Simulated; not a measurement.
# Si2Ca, a composed functional: a self-consistent calculation at fixed positions

Program: an electronic-structure code (development build), plane waves with its own PAW datasets. The cell is a known structure type with other elements put in, then strained and with its atoms displaced. It was generated, and needn't be a real material.

## Input

Lengths are in Å, energies in eV and positions fractional. Keys for the starting density, mixing and convergence are left out.

```yaml
crystal:
  lattice:
    - [1.948258, 3.373444, 0.002403]
    - [-1.950799, 3.374911, 0.006328]
    - [-0.004342, 0.005576, 4.325899]
  atoms:
    - { symbol: Si, position: [0.367323, 0.343138, 0.49394] }
    - { symbol: Si, position: [0.629787, 0.655973, 0.525047] }
    - { symbol: Ca, position: [0.965181, 0.041442, 0.021576] }
kpoints:
  mp_grid: { grid: [3, 3, 3], shift: [0, 0, 0] }
magnetization:
  spin_polarized: false
scf:
  occupations: { method: fermi_dirac }
hamiltonian:
  pseudopotentials: { kind: paw }
  xc:
    exchange: hjs_pbesol
    correlation: pbesol
    exx: { coeff: 0.167, omega: 0.206 }
basis:
  ecutwfc: 420
```

## Result

The hybrid ran on the mesh above. Its free energy and density were then corrected to a 5×5×4 mesh, by adding the change that a PBEsol run showed between the two meshes.

- Free energy: -3047.9675 eV per cell, -1015.9892 eV per atom (its zero depends on the PAW datasets)
- Valence electrons: 18
- k-points at the start of the run: 14
- Spin: not polarised

Electrons near each atom are the smooth valence density's integral over a sphere (radii in Å: Si 1.40, Ca 1.40). The spheres may overlap, only waves up to 11 Å⁻¹ are summed, and the values aren't ionic charges.

| Atom | Electrons |
|---|---|
| Si 1 | 3.84 |
| Si 2 | 3.84 |
| Ca 3 | 8.56 |

Long-wave Fourier components of the smooth valence density, as its integral over the cell times exp(-iG·r), in electrons:

| h k l | d, Å | Re | Im |
|---|---|---|---|
| 0 0 1 | 4.326 | 2.81 | -0.73 |
| 0 1 0 | 3.377 | 4.27 | -1.61 |
| 1 0 0 | 3.375 | 3.95 | 1.33 |
| 1 1 0 | 3.374 | 5.54 | -0.27 |
| 0 1 1 | 2.666 | 5.35 | -1.97 |
| 1 1 1 | 2.664 | 5.32 | -0.90 |
| 1 0 -1 | 2.662 | 5.84 | 1.81 |
| 1 0 1 | 2.660 | 5.91 | 0.37 |
| 0 1 -1 | 2.658 | 5.93 | -0.56 |
| 1 1 -1 | 2.657 | 5.07 | 0.47 |
| 0 0 2 | 2.163 | 4.16 | -1.10 |
| 1 -1 0 | 1.950 | 3.03 | 1.58 |
| 1 2 0 | 1.949 | 3.11 | -1.02 |
| 2 1 0 | 1.948 | 3.25 | 0.60 |

This state isn't known to be the ground state.
